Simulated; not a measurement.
# Pb4Se4Pd6, PBE: a self-consistent calculation at fixed positions

Program: an electronic-structure code (development build), plane waves with its own PAW datasets. The cell is a known structure type with other elements put in, then strained and with its atoms displaced. It was generated, and needn't be a real material.

## Input

Lengths are in Å, energies in eV and positions fractional. Keys for the starting density, mixing and convergence are left out.

```yaml
crystal:
  lattice:
    - [8.490505, 0.025894, 0.012039]
    - [0.017881, 5.840656, 0.015937]
    - [0.008844, 0.016955, 6.144221]
  atoms:
    - { symbol: Pb, position: [0.250705, 0.757588, 0.805239] }
    - { symbol: Pb, position: [0.761728, 0.262427, 0.188423] }
    - { symbol: Pb, position: [0.236047, 0.235655, 0.266105] }
    - { symbol: Pb, position: [0.755933, 0.759089, 0.736313] }
    - { symbol: Se, position: [0.959701, 0.263481, 0.665411] }
    - { symbol: Se, position: [0.545936, 0.26716, 0.655] }
    - { symbol: Se, position: [0.454577, 0.765713, 0.339719] }
    - { symbol: Se, position: [0.043706, 0.770258, 0.340099] }
    - { symbol: Pd, position: [0.247112, 0.242833, 0.78121] }
    - { symbol: Pd, position: [0.749261, 0.743137, 0.210255] }
    - { symbol: Pd, position: [0.988048, 0.003735, 0.006691] }
    - { symbol: Pd, position: [0.482959, 0.500187, 0.008] }
    - { symbol: Pd, position: [0.484391, 0.002612, 0.010757] }
    - { symbol: Pd, position: [0.995632, 0.519416, 0.979909] }
kpoints:
  mp_grid: { grid: [2, 3, 3], shift: [0.0, 0.5, 0.0] }
magnetization:
  spin_polarized: false
scf:
  occupations: { method: fermi_dirac }
  lower_state_search: "off"
hamiltonian:
  pseudopotentials: { kind: paw }
  xc: pbe
basis:
  ecutwfc: 420
```

## Result

- Free energy: -111343.9331 eV per cell, -7953.1381 eV per atom (its zero depends on the PAW datasets)
- Energy extrapolated to zero smearing: -111343.8519 eV per cell
- Valence electrons: 228
- k-points at the start of the run: 10
- Spin: not polarised

Electrons near each atom are the smooth valence density's integral over a sphere (radii in Å: Pb 1.40, Se 1.40, Pd 1.40). The spheres may overlap, only waves up to 11 Å⁻¹ are summed, and the values aren't ionic charges.

| Atom | Electrons |
|---|---|
| Pb 1 | 12.02 |
| Pb 2 | 11.99 |
| Pb 3 | 11.91 |
| Pb 4 | 11.90 |
| Se 5 | 15.00 |
| Se 6 | 14.87 |
| Se 7 | 14.97 |
| Se 8 | 14.94 |
| Pd 9 | 17.31 |
| Pd 10 | 17.30 |
| Pd 11 | 17.43 |
| Pd 12 | 17.31 |
| Pd 13 | 17.35 |
| Pd 14 | 17.39 |

Long-wave Fourier components of the smooth valence density, as its integral over the cell times exp(-iG·r), in electrons:

| h k l | d, Å | Re | Im |
|---|---|---|---|
| 1 0 0 | 8.490 | 2.97 | -2.00 |
| 0 0 1 | 6.144 | 46.6 | -0.17 |
| 0 1 0 | 5.840 | 1.95 | 1.32 |
| 1 0 1 | 4.984 | 16.4 | 2.54 |
| 1 0 -1 | 4.971 | -14.7 | -2.72 |
| 1 1 0 | 4.826 | -14.7 | -3.81 |
| 1 -1 0 | 4.798 | 16.2 | -3.55 |
| 2 0 0 | 4.245 | 32.9 | 8.12 |
| 0 1 1 | 4.245 | 32.9 | -3.40 |
| 0 1 -1 | 4.222 | -33.5 | 6.83 |
| 1 1 1 | 3.806 | -8.01 | -0.87 |
| 1 -1 -1 | 3.787 | 5.06 | 2.16 |
| 1 1 -1 | 3.784 | -2.42 | 3.86 |
| 1 -1 1 | 3.776 | 4.34 | -1.66 |

This state isn't known to be the ground state.
